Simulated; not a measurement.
# SiF4CuCoP2O7, a composed functional: a self-consistent calculation at fixed positions

Program: an electronic-structure code (development build), plane waves with its own PAW datasets. The cell is a stack of two films. It was generated, and needn't be a real material.

## Input

Lengths are in Å, energies in eV and positions fractional. Keys for the starting density, mixing and convergence are left out.

```yaml
crystal:
  lattice:
    - [4.850485, -0.027191, -0.027982]
    - [1.333902, -4.708886, 0.002623]
    - [-0.049536, -0.018706, 8.815748]
  atoms:
    - { symbol: Si, position: [0.643855, 0.503197, 0.310765] }
    - { symbol: F, position: [0.606861, 0.871218, 0.31595] }
    - { symbol: F, position: [0.794359, 0.342713, 0.176942] }
    - { symbol: F, position: [0.294773, 0.503611, 0.311147] }
    - { symbol: F, position: [0.269635, 0.840673, 0.06138] }
    - { symbol: Cu, position: [0.916789, 0.858199, 0.481292] }
    - { symbol: Co, position: [0.326132, 0.245867, 0.488575] }
    - { symbol: P, position: [0.927683, 0.228686, 0.805323] }
    - { symbol: P, position: [0.495915, 0.680087, 0.710291] }
    - { symbol: O, position: [0.043091, 0.146826, 0.629231] }
    - { symbol: O, position: [0.800124, 0.061684, 0.907259] }
    - { symbol: O, position: [0.131197, 0.365685, 0.917811] }
    - { symbol: O, position: [0.641229, 0.400202, 0.759971] }
    - { symbol: O, position: [0.375715, 0.81158, 0.891197] }
    - { symbol: O, position: [0.299545, 0.562731, 0.617256] }
    - { symbol: O, position: [0.577225, 0.904023, 0.611283] }
kpoints:
  mp_grid: { grid: [4, 4, 2], shift: [0.0, 0.5, 0.0] }
magnetization:
  spin_polarized: false
scf:
  occupations: { method: gaussian, width: 0.0163 }
  lower_state_search: "off"
hamiltonian:
  pseudopotentials: { kind: paw }
  xc: { exchange: r2scan, correlation: pbe }
basis:
  ecutwfc: 500
```

## Result

- Free energy: -21123.8873 eV per cell, -1320.2430 eV per atom (its zero depends on the PAW datasets)
- Energy extrapolated to zero smearing: -21123.8861 eV per cell
- Valence electrons: 120
- k-points at the start of the run: 16
- Spin: not polarised

Electrons near each atom are the smooth valence density's integral over a sphere (radii in Å: Si 1.40, F 0.96, Cu 1.40, Co 1.39, P 1.39, O 0.95). The spheres may overlap, only waves up to 11 Å⁻¹ are summed, and the values aren't ionic charges.

| Atom | Electrons |
|---|---|
| Si 1 | 6.11 |
| F 2 | 6.78 |
| F 3 | 6.87 |
| F 4 | 6.83 |
| F 5 | 6.54 |
| Cu 6 | 18.42 |
| Co 7 | 16.62 |
| P 8 | 9.41 |
| P 9 | 9.72 |
| O 10 | 5.83 |
| O 11 | 5.87 |
| O 12 | 5.61 |
| O 13 | 6.39 |
| O 14 | 5.59 |
| O 15 | 6.02 |
| O 16 | 5.93 |

Long-wave Fourier components of the smooth valence density, as its integral over the cell times exp(-iG·r), in electrons:

| h k l | d, Å | Re | Im |
|---|---|---|---|
| 0 0 1 | 8.815 | -28.8 | 8.16 |
| 0 1 0 | 4.701 | 7.69 | -0.80 |
| 1 0 0 | 4.659 | -2.43 | -6.42 |
| 0 0 2 | 4.408 | 18.6 | 6.74 |
| 0 1 1 | 4.156 | -1.79 | 1.47 |
| 0 1 -1 | 4.141 | -11.7 | -4.75 |
| 1 0 -1 | 4.140 | -2.07 | 2.03 |
| 1 0 1 | 4.099 | 1.37 | 3.88 |
| 1 1 0 | 3.894 | 2.90 | 9.61 |
| 1 1 -1 | 3.571 | 10.1 | -33.4 |
| 1 1 1 | 3.554 | 23.7 | -21.5 |
| 0 1 2 | 3.223 | 19.3 | 5.24 |
| 1 0 -2 | 3.221 | 15.4 | -14.8 |
| 0 1 -2 | 3.208 | 21.3 | 2.35 |

This state isn't known to be the ground state.
